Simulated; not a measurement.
# Zr4Si2, a composed functional: a self-consistent calculation at fixed positions

Program: an electronic-structure code (development build), plane waves with its own PAW datasets. The cell is strained, with displaced atoms. It was generated, and needn't be a real material.

## Input

Lengths are in Å, energies in eV and positions fractional. Keys for the starting density, mixing and convergence are left out.

```yaml
crystal:
  lattice:
    - [0.05015, 0.039085, 5.436163]
    - [3.348572, -3.369966, 2.724991]
    - [3.2645, 3.336045, -2.662359]
  atoms:
    - { symbol: Zr, position: [0.642339, 0.531094, 0.797023] }
    - { symbol: Zr, position: [0.115814, 0.204687, 0.488391] }
    - { symbol: Zr, position: [0.384694, 0.517524, 0.234826] }
    - { symbol: Zr, position: [0.885553, 0.758099, 0.476106] }
    - { symbol: Si, position: [0.241233, 0.982205, 0.996267] }
    - { symbol: Si, position: [0.706377, 0.044221, 0.948898] }
kpoints:
  mp_grid: { grid: [4, 4, 4], shift: [0.5, 0.0, 0.0] }
magnetization:
  spin_polarized: false
scf:
  occupations: { method: cold, width: 0.0959 }
  lower_state_search: "off"
hamiltonian:
  pseudopotentials: { kind: paw }
  xc: { exchange: r2scan, correlation: pbesol }
basis:
  ecutwfc: 500
```

## Result

- Free energy: -18093.5665 eV per cell, -3015.5944 eV per atom (its zero depends on the PAW datasets)
- Energy extrapolated to zero smearing: -18093.5665 eV per cell
- Valence electrons: 56
- k-points at the start of the run: 32
- Spin: not polarised

Electrons near each atom are the smooth valence density's integral over a sphere (radii in Å: Zr 1.40, Si 1.40). The spheres may overlap, only waves up to 11 Å⁻¹ are summed, and the values aren't ionic charges.

| Atom | Electrons |
|---|---|
| Zr 1 | 10.08 |
| Zr 2 | 10.07 |
| Zr 3 | 10.07 |
| Zr 4 | 10.05 |
| Si 5 | 3.48 |
| Si 6 | 3.45 |

Long-wave Fourier components of the smooth valence density, as its integral over the cell times exp(-iG·r), in electrons:

| h k l | d, Å | Re | Im |
|---|---|---|---|
| 0 1 0 | 4.746 | -9.70 | 2.63 |
| 0 0 1 | 4.697 | -9.30 | -1.45 |
| 1 0 0 | 4.262 | 0.54 | 0.84 |
| 1 1 0 | 4.238 | 2.30 | -3.55 |
| 1 1 -1 | 4.202 | -0.79 | 1.30 |
| 1 0 -1 | 4.160 | -2.98 | 1.61 |
| 0 1 -1 | 3.372 | -2.05 | -0.61 |
| 0 1 1 | 3.306 | -1.82 | 0.67 |
| 2 1 -1 | 2.717 | 18.1 | -2.43 |
| 1 0 1 | 2.645 | -15.8 | 0.62 |
| 1 -1 0 | 2.643 | 14.4 | -0.58 |
| 1 2 -1 | 2.633 | 15.9 | -0.82 |
| 1 2 0 | 2.625 | -14.1 | 0.29 |
| 1 1 1 | 2.623 | 13.3 | -1.65 |

This state isn't known to be the ground state.
